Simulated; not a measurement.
# KNbO3, r2SCAN with spin-orbit coupling: a self-consistent calculation at fixed positions

Program: an electronic-structure code (development build), plane waves with its own PAW datasets. The cell is strained, with displaced atoms. It was generated, and needn't be a real material.

## Input

Lengths are in Å, energies in eV and positions fractional. Keys for the starting density, mixing and convergence are left out.

```yaml
crystal:
  lattice:
    - [4.027931, 0.016804, 0.01115]
    - [0.016565, 3.89687, -0.000503]
    - [0.004008, -0.000536, 3.944408]
  atoms:
    - { symbol: K, position: [0.89851, 0.976099, 0.898054] }
    - { symbol: Nb, position: [0.367143, 0.510587, 0.36269], spin: 1, spin_axis: [0.00102, -0.00014, 1.0] }
    - { symbol: O, position: [0.365685, 0.048479, 0.340358] }
    - { symbol: O, position: [0.393631, 0.479525, 0.911312] }
    - { symbol: O, position: [0.889778, 0.506233, 0.385685] }
kpoints:
  mp_grid: { grid: [5, 5, 5], shift: [0.5, 0.5, 0.5] }
magnetization:
  noncollinear: true
  spin_orbit: true
scf:
  occupations: { method: gaussian, width: 0.0442 }
hamiltonian:
  pseudopotentials: { kind: paw_fr }
  xc: r2scan
basis:
  ecutwfc: 500
```

## Result

- Free energy: -7811.1158 eV per cell, -1562.2232 eV per atom (its zero depends on the PAW datasets)
- Energy extrapolated to zero smearing: -7811.1158 eV per cell
- Valence electrons: 40
- k-points at the start of the run: 125
- Spin: spinor wavefunctions, with every site's spin moment under 0.01 μB

Electrons near each atom are the smooth valence density's integral over a sphere (radii in Å: K 1.40, Nb 1.40, O 0.95). The spheres may overlap, only waves up to 11 Å⁻¹ are summed, and the values aren't ionic charges.

| Atom | Electrons |
|---|---|
| K 1 | 7.96 |
| Nb 2 | 12.46 |
| O 3 | 5.89 |
| O 4 | 5.87 |
| O 5 | 5.80 |

Long-wave Fourier components of the smooth valence density, as the integral over the cell of the density times exp(-iG·r), in electrons:

| h k l | d, Å | Re | Im |
|---|---|---|---|
| 1 0 0 | 4.028 | -4.15 | -6.34 |
| 0 0 1 | 3.944 | -2.73 | -7.72 |
| 0 1 0 | 3.897 | -7.54 | -0.57 |
| 1 0 1 | 2.824 | -2.84 | 6.48 |
| 1 0 -1 | 2.813 | 6.51 | -1.26 |
| 1 1 0 | 2.812 | 3.58 | 5.90 |
| 1 -1 0 | 2.789 | 6.65 | 2.35 |
| 0 1 -1 | 2.772 | 5.82 | -4.06 |
| 0 1 1 | 2.772 | 4.19 | 4.91 |
| 1 1 1 | 2.293 | 2.49 | 9.66 |
| 1 1 -1 | 2.287 | 9.34 | -0.03 |
| 1 -1 1 | 2.280 | 2.59 | 8.54 |
| 1 -1 -1 | 2.274 | 9.69 | -0.18 |
| 2 0 0 | 2.014 | 1.44 | 15.8 |

This state isn't known to be the ground state.
